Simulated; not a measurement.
# ZrO2, r2SCAN: a self-consistent calculation at fixed positions

Program: an electronic-structure code (development build), plane waves with its own PAW datasets. The cell is a known structure type with other elements put in, at an estimated volume. It was generated, and needn't be a real material.

## Input

Lengths are in Å, energies in eV and positions fractional. Keys for the starting density, mixing and convergence are left out.

```yaml
crystal:
  lattice:
    - [0.0, 2.445672, 2.445672]
    - [2.445672, 0.0, 2.445672]
    - [2.445672, 2.445672, 0.0]
  atoms:
    - { symbol: Zr, position: [0.0, 0.0, 0.0] }
    - { symbol: O, position: [0.25, 0.25, 0.25] }
    - { symbol: O, position: [0.75, 0.75, 0.75] }
kpoints:
  mp_grid: { grid: [6, 6, 6], shift: [0.0, 0.0, 0.0] }
magnetization:
  spin_polarized: false
scf:
  occupations: { method: methfessel_paxton, width: 0.016 }
  lower_state_search: "off"
hamiltonian:
  pseudopotentials: { kind: paw }
  xc: r2scan
basis:
  ecutwfc: 500
```

## Result

- Free energy: -5337.6514 eV per cell, -1779.2171 eV per atom (its zero depends on the PAW datasets)
- Energy extrapolated to zero smearing: -5337.6514 eV per cell
- Valence electrons: 24
- k-points at the start of the run: 16
- Spin: not polarised

Electrons near each atom are the smooth valence density's integral over a sphere (radii in Å: Zr 1.40, O 0.95). The spheres may overlap, only waves up to 11 Å⁻¹ are summed, and the values aren't ionic charges.

| Atom | Electrons |
|---|---|
| Zr 1 | 10.58 |
| O 2 | 5.95 |
| O 3 | 5.95 |

Long-wave Fourier components of the smooth valence density, as its integral over the cell times exp(-iG·r), in electrons:

| h k l | d, Å | Re | Im |
|---|---|---|---|
| 0 0 1 | 2.824 | 5.49 | 0.00 |
| 0 1 0 | 2.824 | 5.49 | 0.00 |
| 1 0 0 | 2.824 | 5.49 | 0.00 |
| 1 1 1 | 2.824 | 5.49 | 0.00 |
| 0 1 1 | 2.446 | -3.37 | 0.00 |
| 1 0 1 | 2.446 | -3.37 | 0.00 |
| 1 1 0 | 2.446 | -3.37 | 0.00 |
| 0 1 -1 | 1.729 | 7.21 | 0.00 |
| 1 0 -1 | 1.729 | 7.21 | 0.00 |
| 1 1 2 | 1.729 | 7.21 | 0.00 |
| 1 2 1 | 1.729 | 7.21 | 0.00 |
| 1 -1 0 | 1.729 | 7.21 | 0.00 |
| 2 1 1 | 1.729 | 7.21 | 0.00 |
| 0 1 2 | 1.475 | 1.32 | 0.00 |

This state isn't known to be the ground state.
